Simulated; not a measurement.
# ReAsO4, a composed functional: a self-consistent calculation at fixed positions

Program: an electronic-structure code (development build), plane waves with its own PAW datasets. The cell is a known structure type with other elements put in, at an estimated volume. It was generated, and needn't be a real material.

## Input

Lengths are in Å, energies in eV and positions fractional. Keys for the starting density, mixing and convergence are left out.

```yaml
crystal:
  lattice:
    - [-2.456712, 2.456712, 3.329096]
    - [2.456712, -2.456712, 3.329096]
    - [2.456712, 2.456712, -3.329096]
  atoms:
    - { symbol: Re, position: [0.0, 0.0, 0.0] }
    - { symbol: As, position: [0.25, 0.75, 0.5] }
    - { symbol: O, position: [0.389, 0.35, 0.503] }
    - { symbol: O, position: [0.65, 0.153, 0.039] }
    - { symbol: O, position: [0.847, 0.886, 0.497] }
    - { symbol: O, position: [0.114, 0.611, 0.961] }
kpoints:
  mp_grid: { grid: [5, 5, 5], shift: [0.5, 0.5, 0.5] }
magnetization:
  spin_polarized: false
scf:
  occupations: { method: fermi_dirac, width: 0.0335 }
  lower_state_search: "off"
hamiltonian:
  pseudopotentials: { kind: paw }
  xc: { exchange: slater, correlation: lda }
basis:
  ecutwfc: 420
```

## Result

- Free energy: -17595.2041 eV per cell, -2932.5340 eV per atom (its zero depends on the PAW datasets)
- Energy extrapolated to zero smearing: -17595.1993 eV per cell
- Valence electrons: 54
- k-points at the start of the run: 21
- Spin: not polarised

Electrons near each atom are the smooth valence density's integral over a sphere (radii in Å: Re 1.40, As 1.40, O 0.95). The spheres may overlap, only waves up to 11 Å⁻¹ are summed, and the values aren't ionic charges.

| Atom | Electrons |
|---|---|
| Re 1 | 14.16 |
| As 2 | 14.06 |
| O 3 | 5.56 |
| O 4 | 5.56 |
| O 5 | 5.56 |
| O 6 | 5.56 |

Long-wave Fourier components of the smooth valence density, as its integral over the cell times exp(-iG·r), in electrons:

| h k l | d, Å | Re | Im |
|---|---|---|---|
| 0 1 0 | 3.954 | 9.92 | 9.69 |
| 0 1 -1 | 3.954 | 9.92 | -9.69 |
| 1 0 0 | 3.954 | 9.92 | -9.69 |
| 1 0 -1 | 3.954 | 9.92 | 9.69 |
| 1 -1 0 | 3.474 | -1.78 | 0.00 |
| 0 0 1 | 3.474 | -1.78 | 0.00 |
| 1 1 -1 | 3.329 | -0.02 | 0.00 |
| 1 -1 1 | 2.457 | 0.54 | 0.00 |
| 1 -1 -1 | 2.457 | 0.54 | 0.00 |
| 0 2 -1 | 2.404 | 14.6 | -14.4 |
| 1 1 0 | 2.404 | 14.6 | 14.4 |
| 1 1 -2 | 2.404 | 14.6 | 14.4 |
| 2 0 -1 | 2.404 | 14.6 | -14.4 |
| 0 1 1 | 2.087 | 2.94 | -8.51 |

This state isn't known to be the ground state.
